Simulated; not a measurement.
# Ag8Te4, PBE: a self-consistent calculation at fixed positions

Program: an electronic-structure code (development build), plane waves with its own PAW datasets. The cell is disordered. It was generated, and needn't be a real material.

## Input

Lengths are in Å, energies in eV and positions fractional. Keys for the starting density, mixing and convergence are left out.

```yaml
crystal:
  lattice:
    - [5.517073, 0.125966, -0.193865]
    - [-0.412232, 7.809439, 0.326737]
    - [0.48631, 0.966262, 6.6359]
  atoms:
    - { symbol: Ag, position: [0.650676, 0.614009, 0.464718] }
    - { symbol: Ag, position: [0.975423, 0.417956, 0.960633] }
    - { symbol: Ag, position: [0.267533, 0.856811, 0.450776] }
    - { symbol: Ag, position: [0.195044, 0.997277, 0.807795] }
    - { symbol: Ag, position: [0.770495, 0.936313, 0.583417] }
    - { symbol: Ag, position: [0.955354, 0.058883, 0.167145] }
    - { symbol: Ag, position: [0.26322, 0.360259, 0.608661] }
    - { symbol: Ag, position: [0.554951, 0.839792, 0.079656] }
    - { symbol: Te, position: [0.832055, 0.299263, 0.407185] }
    - { symbol: Te, position: [0.645955, 0.182284, 0.830582] }
    - { symbol: Te, position: [0.03261, 0.703264, 0.154126] }
    - { symbol: Te, position: [0.479912, 0.517253, 0.939625] }
kpoints:
  mp_grid: { grid: [3, 3, 3], shift: [0.5, 0.0, 0.0] }
magnetization:
  spin_polarized: false
scf:
  occupations: { method: fermi_dirac }
  lower_state_search: "off"
hamiltonian:
  pseudopotentials: { kind: paw }
  xc: pbe
basis:
  ecutwfc: 420
```

## Result

- Free energy: -88641.5831 eV per cell, -7386.7986 eV per atom (its zero depends on the PAW datasets)
- Energy extrapolated to zero smearing: -88641.5040 eV per cell
- Valence electrons: 216
- k-points at the start of the run: 14
- Spin: not polarised

Electrons near each atom are the smooth valence density's integral over a sphere (radii in Å: Ag 1.40, Te 1.40). The spheres may overlap, only waves up to 11 Å⁻¹ are summed, and the values aren't ionic charges.

| Atom | Electrons |
|---|---|
| Ag 1 | 18.01 |
| Ag 2 | 18.09 |
| Ag 3 | 17.98 |
| Ag 4 | 18.01 |
| Ag 5 | 18.00 |
| Ag 6 | 18.08 |
| Ag 7 | 17.99 |
| Ag 8 | 18.04 |
| Te 9 | 14.11 |
| Te 10 | 14.13 |
| Te 11 | 14.08 |
| Te 12 | 14.05 |

Long-wave Fourier components of the smooth valence density, as the integral over the cell of the density times exp(-iG·r), in electrons:

| h k l | d, Å | Re | Im |
|---|---|---|---|
| 0 1 0 | 7.692 | 13.9 | 7.36 |
| 0 0 1 | 6.605 | 0.98 | 5.77 |
| 0 1 1 | 5.535 | 24.3 | -3.81 |
| 1 0 0 | 5.513 | 9.86 | 11.7 |
| 0 1 -1 | 4.613 | -29.6 | -4.09 |
| 1 -1 0 | 4.567 | 4.30 | 17.9 |
| 1 1 0 | 4.400 | 15.9 | -21.5 |
| 1 0 1 | 4.335 | 23.3 | -20.3 |
| 1 0 -1 | 4.137 | -7.11 | 16.0 |
| 1 1 1 | 3.928 | -17.6 | -11.1 |
| 1 -1 -1 | 3.884 | -21.3 | -5.48 |
| 0 2 0 | 3.846 | 17.9 | 30.5 |
| 1 -1 1 | 3.641 | -9.22 | 12.9 |
| 0 2 1 | 3.623 | 3.37 | 7.30 |

This state isn't known to be the ground state.
